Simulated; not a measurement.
# CuRuO2, PBE +U: a self-consistent calculation at fixed positions

Program: an electronic-structure code (development build), plane waves with its own PAW datasets. The cell is a known structure type with other elements put in, then strained and with its atoms displaced. It was generated, and needn't be a real material.

## Input

Lengths are in Å, energies in eV and positions fractional. Keys for the starting density, mixing and convergence are left out.

```yaml
crystal:
  lattice:
    - [1.590756, 2.771917, 0.026329]
    - [-1.658185, 2.810848, 0.033978]
    - [0.010487, -1.806344, 5.035506]
  atoms:
    - { symbol: Cu, position: [0.09871, 0.910138, 0.007281] }
    - { symbol: Ru, position: [0.491117, 0.435271, 0.497664] }
    - { symbol: O, position: [0.0744, 0.101435, 0.311426] }
    - { symbol: O, position: [0.886379, 0.919666, 0.662848] }
kpoints:
  mp_grid: { grid: [7, 6, 4], shift: [0.0, 0.5, 0.0] }
magnetization:
  spin_polarized: true
scf:
  occupations: { method: gaussian, width: 0.0304 }
hamiltonian:
  pseudopotentials: { kind: paw }
  xc: pbe
  hubbard:
    projectors: all-electron-ortho-atomic
    sites:
      - { species: Cu, l: d, u: 4.31, j: 0.52 }
      - { species: Ru, l: d, u: 1.91, j: 0.46 }
basis:
  ecutwfc: 420
```

## Result

- Free energy: -13632.2939 eV per cell, -3408.0735 eV per atom (its zero depends on the PAW datasets)
- Energy extrapolated to zero smearing: -13632.2938 eV per cell
- Valence electrons: 47
- k-points at the start of the run: 84
- Spin: collinear
- Total spin moment of the cell: about 1.0 μB

Electrons near each atom are the smooth valence density's integral over a sphere (radii in Å: Cu 1.40, Ru 1.40, O 0.95). The spheres may overlap, only waves up to 11 Å⁻¹ are summed, and the values aren't ionic charges. The spin moments are the program's own, from other spheres that don't overlap.

| Atom | Electrons | Spin moment, μB |
|---|---|---|
| Cu 1 | 20.08 | 0.05 |
| Ru 2 | 15.67 | 0.48 |
| O 3 | 5.95 | 0.04 |
| O 4 | 5.85 | 0.09 |

Long-wave Fourier components of the smooth valence density, as its integral over the cell times exp(-iG·r), in electrons:

| h k l | d, Å | Re | Im |
|---|---|---|---|
| 0 0 1 | 5.055 | -0.85 | -1.37 |
| 0 1 0 | 2.796 | 10.7 | 3.46 |
| 1 0 0 | 2.736 | 9.35 | -7.71 |
| 1 1 -1 | 2.734 | 11.3 | -4.06 |
| 0 1 -1 | 2.644 | 19.9 | 10.9 |
| 1 1 0 | 2.637 | 24.4 | 3.17 |
| 1 0 -1 | 2.603 | 20.7 | -6.95 |
| 0 0 2 | 2.527 | 16.8 | -1.74 |
| 0 1 1 | 2.288 | 11.4 | 9.10 |
| 1 0 1 | 2.248 | 10.8 | -8.42 |
| 1 1 -2 | 2.224 | 11.9 | 4.06 |
| 1 1 1 | 2.076 | 0.00 | -4.88 |
| 0 1 -2 | 2.057 | -2.10 | 6.22 |
| 1 0 -2 | 2.042 | -1.71 | -5.80 |

This state isn't known to be the ground state.
